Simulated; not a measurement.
# Ga2SiMn3Ho2, PBE: a self-consistent calculation at fixed positions

Program: an electronic-structure code (development build), plane waves with its own PAW datasets. The cell is a crystal's, with a point defect. It was generated, and needn't be a real material.

## Input

Lengths are in Å, energies in eV and positions fractional. Keys for the starting density, mixing and convergence are left out.

```yaml
crystal:
  lattice:
    - [3.441748, 5.853312, 0.004785]
    - [-3.37915, 5.817171, -0.018459]
    - [0.014189, -0.004819, 4.128934]
  atoms:
    - { symbol: Ga, position: [0.333961, 0.346735, 0.990019] }
    - { symbol: Ga, position: [0.650547, 0.676295, 0.006097] }
    - { symbol: Si, position: [0.014106, 0.994274, 0.480242] }
    - { symbol: Mn, position: [0.234248, 0.758178, 0.018847] }
    - { symbol: Mn, position: [0.756673, 0.00133, 0.005545] }
    - { symbol: Mn, position: [0.007925, 0.245548, 0.97602] }
    - { symbol: Ho, position: [0.558998, 0.42727, 0.508593] }
    - { symbol: Ho, position: [0.011441, 0.578502, 0.507698] }
kpoints:
  mp_grid: { grid: [3, 3, 4], shift: [0.0, 0.0, 0.5] }
magnetization:
  spin_polarized: false
scf:
  occupations: { method: fermi_dirac }
  lower_state_search: "off"
hamiltonian:
  pseudopotentials: { kind: paw }
  xc: pbe
basis:
  ecutwfc: 420
```

## Result

- Free energy: -42529.1726 eV per cell, -5316.1466 eV per atom (its zero depends on the PAW datasets)
- Energy extrapolated to zero smearing: -42528.3631 eV per cell
- Valence electrons: 117
- k-points at the start of the run: 18
- Spin: not polarised

Electrons near each atom are the smooth valence density's integral over a sphere (radii in Å: Ga 1.40, Si 1.40, Mn 1.40, Ho 1.40). The spheres may overlap, only waves up to 11 Å⁻¹ are summed, and the values aren't ionic charges.

| Atom | Electrons |
|---|---|
| Ga 1 | 12.24 |
| Ga 2 | 12.05 |
| Si 3 | 3.30 |
| Mn 4 | 14.46 |
| Mn 5 | 14.24 |
| Mn 6 | 14.26 |
| Ho 7 | 19.04 |
| Ho 8 | 19.04 |

Long-wave Fourier components of the smooth valence density, as its integral over the cell times exp(-iG·r), in electrons:

| h k l | d, Å | Re | Im |
|---|---|---|---|
| 1 0 0 | 5.916 | 6.78 | 3.78 |
| 0 1 0 | 5.861 | -26.9 | 1.43 |
| 1 1 0 | 5.835 | 9.19 | 12.1 |
| 0 0 1 | 4.129 | 23.0 | 1.61 |
| 1 -1 0 | 3.410 | 7.28 | 5.91 |
| 2 1 0 | 3.395 | -15.4 | -7.88 |
| 1 0 1 | 3.393 | -0.59 | -3.80 |
| 0 1 -1 | 3.387 | 22.7 | 2.29 |
| 1 0 -1 | 3.378 | -0.01 | -6.22 |
| 1 1 -1 | 3.374 | -1.54 | -6.64 |
| 1 1 1 | 3.367 | 0.05 | -9.59 |
| 0 1 1 | 3.364 | 30.3 | -1.99 |
| 1 2 0 | 3.364 | 4.62 | -0.07 |
| 2 0 0 | 2.958 | 6.89 | -13.9 |

This state isn't known to be the ground state.
